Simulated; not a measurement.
# Mg4Te8, a composed functional: a self-consistent calculation at fixed positions

Program: an electronic-structure code (development build), plane waves with its own PAW datasets. The cell is strained, with displaced atoms. It was generated, and needn't be a real material.

## Input

Lengths are in Å, energies in eV and positions fractional. Keys for the starting density, mixing and convergence are left out.

```yaml
crystal:
  lattice:
    - [7.206848, -0.045811, -0.041552]
    - [-0.045811, 6.976451, 0.017885]
    - [-0.041552, 0.017885, 7.108504]
  atoms:
    - { symbol: Mg, position: [0.010707, 0.012219, 0.02926] }
    - { symbol: Mg, position: [0.502886, 0.972509, 0.491911] }
    - { symbol: Mg, position: [0.505172, 0.532418, 0.010629] }
    - { symbol: Mg, position: [0.006195, 0.482922, 0.504827] }
    - { symbol: Te, position: [0.358271, 0.373717, 0.358562] }
    - { symbol: Te, position: [0.101235, 0.574494, 0.894731] }
    - { symbol: Te, position: [0.897327, 0.149822, 0.617021] }
    - { symbol: Te, position: [0.637065, 0.917019, 0.102371] }
    - { symbol: Te, position: [0.607329, 0.564644, 0.608583] }
    - { symbol: Te, position: [0.914021, 0.420123, 0.13835] }
    - { symbol: Te, position: [0.137418, 0.884533, 0.404105] }
    - { symbol: Te, position: [0.408093, 0.076222, 0.860639] }
kpoints:
  mp_grid: { grid: [3, 3, 3], shift: [0.5, 0.0, 0.5] }
magnetization:
  spin_polarized: false
scf:
  occupations: { method: methfessel_paxton, width: 0.2294 }
  lower_state_search: "off"
hamiltonian:
  pseudopotentials: { kind: paw }
  xc: { exchange: r2scan, correlation: pbe }
basis:
  ecutwfc: 500
```

## Result

- Free energy: -63667.8931 eV per cell, -5305.6578 eV per atom (its zero depends on the PAW datasets)
- Energy extrapolated to zero smearing: -63667.8933 eV per cell
- Valence electrons: 168
- k-points at the start of the run: 14
- Spin: not polarised

Electrons near each atom are the smooth valence density's integral over a sphere (radii in Å: Mg 1.40, Te 1.40). The spheres may overlap, only waves up to 11 Å⁻¹ are summed, and the values aren't ionic charges.

| Atom | Electrons |
|---|---|
| Mg 1 | 8.70 |
| Mg 2 | 8.79 |
| Mg 3 | 8.71 |
| Mg 4 | 9.01 |
| Te 5 | 14.11 |
| Te 6 | 14.30 |
| Te 7 | 14.11 |
| Te 8 | 14.20 |
| Te 9 | 14.10 |
| Te 10 | 14.33 |
| Te 11 | 14.11 |
| Te 12 | 14.17 |

Long-wave Fourier components of the smooth valence density, as its integral over the cell times exp(-iG·r), in electrons:

| h k l | d, Å | Re | Im |
|---|---|---|---|
| 1 0 0 | 7.206 | 3.05 | -3.09 |
| 0 0 1 | 7.108 | -1.58 | -2.75 |
| 0 1 0 | 6.976 | -4.18 | -4.75 |
| 1 0 -1 | 5.090 | 2.48 | 7.41 |
| 1 -1 0 | 5.045 | -9.53 | 5.28 |
| 1 0 1 | 5.031 | -2.71 | 0.28 |
| 0 1 1 | 4.991 | 3.02 | 6.13 |
| 1 1 0 | 4.980 | -7.78 | -5.73 |
| 0 1 -1 | 4.966 | -0.33 | 3.80 |
| 1 -1 -1 | 4.137 | -8.38 | 10.4 |
| 1 -1 1 | 4.091 | -4.92 | 0.33 |
| 1 1 -1 | 4.087 | -19.8 | 4.96 |
| 1 1 1 | 4.070 | -8.63 | 10.1 |
| 2 0 0 | 3.603 | 42.6 | -4.14 |

This state isn't known to be the ground state.
